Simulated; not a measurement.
# Fe2Tm4As4, PBE: a self-consistent calculation at fixed positions

Program: an electronic-structure code (development build), plane waves with its own PAW datasets. The cell is a known structure type with other elements put in, at an estimated volume. It was generated, and needn't be a real material.

## Input

Lengths are in Å, energies in eV and positions fractional. Keys for the starting density, mixing and convergence are left out.

```yaml
crystal:
  lattice:
    - [4.160153, 0.0, 0.0]
    - [-2.080076, 3.6028, 0.0]
    - [0.0, 0.0, 13.998242]
  atoms:
    - { symbol: Fe, position: [0.0, 0.0, 0.25] }
    - { symbol: Fe, position: [0.0, 0.0, 0.75] }
    - { symbol: Tm, position: [0.3333, 0.6667, 0.61764] }
    - { symbol: Tm, position: [0.6666, 0.3333, 0.11764] }
    - { symbol: Tm, position: [0.3333, 0.6667, 0.88236] }
    - { symbol: Tm, position: [0.6667, 0.3334, 0.38236] }
    - { symbol: As, position: [0.0, 0.0, 0.0] }
    - { symbol: As, position: [0.0, 0.0, 0.5] }
    - { symbol: As, position: [0.3333, 0.6667, 0.25] }
    - { symbol: As, position: [0.6666, 0.3333, 0.75] }
kpoints:
  mp_grid: { grid: [5, 5, 2], shift: [0.0, 0.0, 0.5] }
magnetization:
  spin_polarized: false
scf:
  occupations: { method: fermi_dirac }
  lower_state_search: "off"
hamiltonian:
  pseudopotentials: { kind: paw }
  xc: pbe
basis:
  ecutwfc: 420
```

## Result

- Free energy: -80039.1842 eV per cell, -8003.9184 eV per atom (its zero depends on the PAW datasets)
- Energy extrapolated to zero smearing: -80038.3851 eV per cell
- Valence electrons: 184
- k-points at the start of the run: 25
- Spin: not polarised

Electrons near each atom are the smooth valence density's integral over a sphere (radii in Å: Fe 1.40, Tm 1.40, As 1.40). The spheres may overlap, only waves up to 11 Å⁻¹ are summed, and the values aren't ionic charges.

| Atom | Electrons |
|---|---|
| Fe 1 | 15.79 |
| Fe 2 | 15.79 |
| Tm 3 | 20.87 |
| Tm 4 | 20.87 |
| Tm 5 | 20.87 |
| Tm 6 | 20.87 |
| As 7 | 14.17 |
| As 8 | 14.17 |
| As 9 | 14.38 |
| As 10 | 14.38 |

Long-wave Fourier components of the smooth valence density, as its integral over the cell times exp(-iG·r), in electrons:

| h k l | d, Å | Re | Im |
|---|---|---|---|
| 0 0 2 | 6.999 | -21.9 | 0.00 |
| 0 1 0 | 3.603 | 1.92 | 0.01 |
| 1 0 0 | 3.603 | 1.92 | -0.01 |
| 1 -1 0 | 3.603 | 1.91 | -0.01 |
| 0 0 4 | 3.500 | 2.08 | 0.00 |
| 0 1 1 | 3.489 | -20.8 | 0.00 |
| 0 1 -1 | 3.489 | 20.8 | -0.01 |
| 1 0 1 | 3.489 | 20.8 | 0.00 |
| 1 0 -1 | 3.489 | -20.8 | 0.00 |
| 1 -1 1 | 3.489 | -20.8 | -0.01 |
| 1 -1 -1 | 3.489 | 20.8 | 0.01 |
| 0 1 2 | 3.203 | 4.76 | -0.01 |
| 0 1 -2 | 3.203 | 4.77 | 0.01 |
| 1 0 2 | 3.203 | 4.76 | 0.01 |

This state isn't known to be the ground state.
